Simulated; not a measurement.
# Au3F9, a composed functional: a self-consistent calculation at fixed positions

Program: an electronic-structure code (development build), plane waves with its own PAW datasets. The cell is a known structure type with other elements put in, then strained and with its atoms displaced. It was generated, and needn't be a real material.

## Input

Lengths are in Å, energies in eV and positions fractional. Keys for the starting density, mixing and convergence are left out.

```yaml
crystal:
  lattice:
    - [5.112644, -0.066564, 0.121443]
    - [-2.613968, 4.435266, -0.077479]
    - [0.170261, -0.027128, 7.069753]
  atoms:
    - { symbol: Au, position: [0.049333, 0.00345, 0.98465] }
    - { symbol: Au, position: [0.340496, 0.674657, 0.64048] }
    - { symbol: Au, position: [0.671655, 0.346601, 0.290121] }
    - { symbol: F, position: [0.608882, 0.658251, 0.51609] }
    - { symbol: F, position: [0.362474, 0.02926, 0.451136] }
    - { symbol: F, position: [0.01217, 0.338718, 0.453918] }
    - { symbol: F, position: [0.181248, 0.829537, 0.173039] }
    - { symbol: F, position: [0.140328, 0.261994, 0.146817] }
    - { symbol: F, position: [0.655727, 0.821689, 0.164823] }
    - { symbol: F, position: [0.823574, 0.133921, 0.853788] }
    - { symbol: F, position: [0.305302, 0.147626, 0.81853] }
    - { symbol: F, position: [0.779326, 0.608275, 0.852998] }
kpoints:
  mp_grid: { grid: [4, 4, 3], shift: [0.5, 0.0, 0.0] }
magnetization:
  spin_polarized: false
scf:
  occupations: { method: fermi_dirac }
  lower_state_search: "off"
hamiltonian:
  pseudopotentials: { kind: paw }
  xc:
    exchange: { pbe: { weight: 1.0, kappa: 0.95, mu: 0.2047 } }
    correlation: lyp
basis:
  ecutwfc: 420
```

## Result

- Free energy: -46596.6274 eV per cell, -3883.0523 eV per atom (its zero depends on the PAW datasets)
- Energy extrapolated to zero smearing: -46596.5642 eV per cell
- Valence electrons: 120
- k-points at the start of the run: 24
- Spin: not polarised

Electrons near each atom are the smooth valence density's integral over a sphere (radii in Å: Au 1.40, F 0.96). The spheres may overlap, only waves up to 11 Å⁻¹ are summed, and the values aren't ionic charges.

| Atom | Electrons |
|---|---|
| Au 1 | 20.36 |
| Au 2 | 18.46 |
| Au 3 | 17.65 |
| F 4 | 6.99 |
| F 5 | 6.70 |
| F 6 | 6.63 |
| F 7 | 6.66 |
| F 8 | 7.03 |
| F 9 | 6.63 |
| F 10 | 6.68 |
| F 11 | 7.09 |
| F 12 | 6.66 |

Long-wave Fourier components of the smooth valence density, as the integral over the cell of the density times exp(-iG·r), in electrons:

| h k l | d, Å | Re | Im |
|---|---|---|---|
| 0 0 1 | 7.064 | 3.65 | -5.36 |
| 1 -1 0 | 4.468 | 7.69 | -2.67 |
| 0 1 0 | 4.401 | 7.05 | -1.37 |
| 1 0 0 | 4.369 | 1.06 | -4.31 |
| 1 -1 1 | 3.855 | 9.80 | -4.33 |
| 1 0 1 | 3.779 | 35.5 | 2.65 |
| 0 1 -1 | 3.747 | 36.0 | -5.97 |
| 0 1 1 | 3.724 | 10.2 | -3.87 |
| 1 -1 -1 | 3.701 | 35.2 | -13.8 |
| 1 0 -1 | 3.655 | 13.4 | 3.37 |
| 0 0 2 | 3.532 | -0.62 | 1.48 |
| 1 -1 2 | 2.833 | 35.9 | 8.04 |
| 1 0 2 | 2.798 | -6.69 | -1.64 |
| 0 1 -2 | 2.764 | -12.5 | 0.98 |

This state isn't known to be the ground state.
